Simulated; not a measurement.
# NaCl, a composed functional: a self-consistent calculation at fixed positions

Program: an electronic-structure code (development build), plane waves with its own PAW datasets. The cell matches entry 1000041 of the Crystallography Open Database, at 1.056 times its volume per atom.

## Input

Lengths are in Å, energies in eV and positions fractional. Keys for the starting density, mixing and convergence are left out.

```yaml
crystal:
  lattice:
    - [0.0, 2.861156, 2.861156]
    - [2.861156, 0.0, 2.861156]
    - [2.861156, 2.861156, 0.0]
  atoms:
    - { symbol: Na, position: [0.0, 0.0, 0.0] }
    - { symbol: Cl, position: [0.5, 0.5, 0.5] }
kpoints:
  mp_grid: { grid: [5, 5, 5], shift: [0.0, 0.0, 0.0] }
magnetization:
  spin_polarized: false
scf:
  occupations: { method: tetrahedron }
  lower_state_search: "off"
hamiltonian:
  pseudopotentials: { kind: paw }
  xc: { exchange: { slater: 0.11, rpbe: 0.89 }, correlation: pbe }
basis:
  ecutwfc: 420
```

## Result

- Free energy: -2565.8878 eV per cell, -1282.9439 eV per atom (its zero depends on the PAW datasets)
- Valence electrons: 16
- k-points at the start of the run: 10
- Spin: not polarised

Electrons near each atom are the smooth valence density's integral over a sphere (radii in Å: Na 1.40, Cl 1.28). The spheres may overlap, only waves up to 11 Å⁻¹ are summed, and the values aren't ionic charges.

| Atom | Electrons |
|---|---|
| Na 1 | 8.22 |
| Cl 2 | 6.25 |

Long-wave Fourier components of the smooth valence density, as its integral over the cell times exp(-iG·r), in electrons:

| h k l | d, Å | Re | Im |
|---|---|---|---|
| 0 0 1 | 3.304 | 2.84 | 0.00 |
| 0 1 0 | 3.304 | 2.84 | 0.00 |
| 1 0 0 | 3.304 | 2.84 | 0.00 |
| 1 1 1 | 3.304 | 2.84 | 0.00 |
| 0 1 1 | 2.861 | 9.84 | 0.00 |
| 1 0 1 | 2.861 | 9.84 | 0.00 |
| 1 1 0 | 2.861 | 9.84 | 0.00 |
| 0 1 -1 | 2.023 | 6.80 | 0.00 |
| 1 0 -1 | 2.023 | 6.80 | 0.00 |
| 1 1 2 | 2.023 | 6.80 | 0.00 |
| 1 2 1 | 2.023 | 6.80 | 0.00 |
| 1 -1 0 | 2.023 | 6.80 | 0.00 |
| 2 1 1 | 2.023 | 6.80 | 0.00 |
| 0 1 2 | 1.725 | 4.01 | 0.00 |

This state isn't known to be the ground state.
